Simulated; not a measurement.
# BeAs, a composed functional: a self-consistent calculation at fixed positions

Program: an electronic-structure code (development build), plane waves with its own PAW datasets. The cell is a known structure type with other elements put in, then strained and with its atoms displaced. It was generated, and needn't be a real material.

## Input

Lengths are in Å, energies in eV and positions fractional. Keys for the starting density, mixing and convergence are left out.

```yaml
crystal:
  lattice:
    - [-0.133024, 2.532246, 2.534932]
    - [2.310596, -0.106334, 2.508242]
    - [2.238059, 2.43302, -0.033798]
  atoms:
    - { symbol: Be, position: [0.024583, 0.956543, 0.008459] }
    - { symbol: As, position: [0.542111, 0.461002, 0.505201] }
kpoints:
  mp_grid: { grid: [6, 6, 6], shift: [0.0, 0.0, 0.5] }
magnetization:
  spin_polarized: false
scf:
  occupations: { method: methfessel_paxton, width: 0.0429 }
  lower_state_search: "off"
hamiltonian:
  pseudopotentials: { kind: paw }
  xc: { exchange: { pbe: 0.72, slater: 0.28 }, correlation: pbesol }
basis:
  ecutwfc: 420
```

## Result

- Free energy: -4919.4812 eV per cell, -2459.7406 eV per atom (its zero depends on the PAW datasets)
- Energy extrapolated to zero smearing: -4919.4812 eV per cell
- Valence electrons: 17
- k-points at the start of the run: 108
- Spin: not polarised

Electrons near each atom are the smooth valence density's integral over a sphere (radii in Å: Be 1.31, As 1.40). The spheres may overlap, only waves up to 11 Å⁻¹ are summed, and the values aren't ionic charges.

| Atom | Electrons |
|---|---|
| Be 1 | 1.81 |
| As 2 | 14.07 |

Long-wave Fourier components of the smooth valence density, as its integral over the cell times exp(-iG·r), in electrons:

| h k l | d, Å | Re | Im |
|---|---|---|---|
| 1 0 0 | 2.950 | -9.11 | 2.54 |
| 0 1 0 | 2.906 | -9.08 | -2.25 |
| 0 0 1 | 2.790 | -9.17 | 0.29 |
| 1 1 1 | 2.738 | -9.03 | 0.53 |
| 1 1 0 | 2.538 | 9.13 | -0.13 |
| 1 0 1 | 2.529 | 8.72 | -2.64 |
| 0 1 1 | 2.334 | 8.17 | 1.76 |
| 0 1 -1 | 1.795 | 6.10 | 1.74 |
| 1 -1 0 | 1.792 | 5.43 | -3.04 |
| 2 1 1 | 1.787 | 6.00 | -1.96 |
| 1 0 -1 | 1.740 | 5.89 | -1.40 |
| 1 2 1 | 1.697 | 5.77 | 1.12 |
| 1 1 2 | 1.647 | 5.68 | -0.49 |
| 2 0 1 | 1.554 | -4.56 | 2.87 |

This state isn't known to be the ground state.
